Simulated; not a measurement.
# Tb4Cu4Sb8, PBE: a self-consistent calculation at fixed positions

Program: an electronic-structure code (development build), plane waves with its own PAW datasets. The cell is strained, with displaced atoms. It was generated, and needn't be a real material.

## Input

Lengths are in Å, energies in eV and positions fractional. Keys for the starting density, mixing and convergence are left out.

```yaml
crystal:
  lattice:
    - [8.193717, 0.017878, 0.095456]
    - [0.008939, 4.229444, -0.010611]
    - [4.207737, -0.015711, 9.523624]
  atoms:
    - { symbol: Tb, position: [0.249294, 0.251362, 0.74334] }
    - { symbol: Tb, position: [0.750326, 0.268882, 0.757225] }
    - { symbol: Tb, position: [0.27982, 0.752413, 0.249385] }
    - { symbol: Tb, position: [0.731021, 0.719673, 0.25935] }
    - { symbol: Cu, position: [0.36981, 0.252127, 0.016491] }
    - { symbol: Cu, position: [0.885435, 0.237452, 0.987683] }
    - { symbol: Cu, position: [0.132049, 0.726148, 0.001777] }
    - { symbol: Cu, position: [0.617938, 0.755245, 0.006042] }
    - { symbol: Sb, position: [0.121019, 0.240465, 0.493713] }
    - { symbol: Sb, position: [0.645397, 0.26797, 0.514584] }
    - { symbol: Sb, position: [0.393554, 0.74777, 0.50029] }
    - { symbol: Sb, position: [0.864292, 0.73031, 0.499687] }
    - { symbol: Sb, position: [0.039401, 0.273836, 0.160901] }
    - { symbol: Sb, position: [0.533535, 0.293504, 0.163912] }
    - { symbol: Sb, position: [0.465701, 0.728607, 0.843659] }
    - { symbol: Sb, position: [0.988783, 0.743335, 0.810659] }
kpoints:
  mp_grid: { grid: [3, 4, 2], shift: [0.5, 0.5, 0.0] }
magnetization:
  spin_polarized: false
scf:
  occupations: { method: fermi_dirac }
  lower_state_search: "off"
hamiltonian:
  pseudopotentials: { kind: paw }
  xc: pbe
basis:
  ecutwfc: 420
```

## Result

- Free energy: -118138.2365 eV per cell, -7383.6398 eV per atom (its zero depends on the PAW datasets)
- Energy extrapolated to zero smearing: -118136.6949 eV per cell
- Valence electrons: 272
- k-points at the start of the run: 12
- Spin: not polarised

Electrons near each atom are the smooth valence density's integral over a sphere (radii in Å: Tb 1.40, Cu 1.40, Sb 1.40). The spheres may overlap, only waves up to 11 Å⁻¹ are summed, and the values aren't ionic charges.

| Atom | Electrons |
|---|---|
| Tb 1 | 17.04 |
| Tb 2 | 17.06 |
| Tb 3 | 17.06 |
| Tb 4 | 17.04 |
| Cu 5 | 18.84 |
| Cu 6 | 18.61 |
| Cu 7 | 18.73 |
| Cu 8 | 18.76 |
| Sb 9 | 13.21 |
| Sb 10 | 13.35 |
| Sb 11 | 13.26 |
| Sb 12 | 13.31 |
| Sb 13 | 13.37 |
| Sb 14 | 13.51 |
| Sb 15 | 13.41 |
| Sb 16 | 13.32 |

Long-wave Fourier components of the smooth valence density, as its integral over the cell times exp(-iG·r), in electrons:

| h k l | d, Å | Re | Im |
|---|---|---|---|
| 0 0 1 | 9.474 | 44.2 | 0.12 |
| 1 0 1 | 7.584 | -3.77 | 2.04 |
| 1 0 0 | 7.456 | -5.07 | -1.49 |
| 1 0 2 | 5.059 | -3.61 | 5.25 |
| 1 0 -1 | 4.946 | 0.35 | -13.9 |
| 0 0 2 | 4.737 | 29.6 | -3.97 |
| 0 1 0 | 4.229 | -14.1 | 0.12 |
| 2 0 1 | 4.096 | 11.5 | -1.77 |
| 0 1 -1 | 3.869 | -21.2 | -4.79 |
| 0 1 1 | 3.855 | 17.1 | 0.96 |
| 2 0 2 | 3.792 | 18.4 | -1.98 |
| 2 0 0 | 3.728 | -14.1 | -1.78 |
| 1 1 1 | 3.697 | -3.40 | 8.05 |
| 1 -1 1 | 3.691 | -0.09 | 1.78 |

This state isn't known to be the ground state.
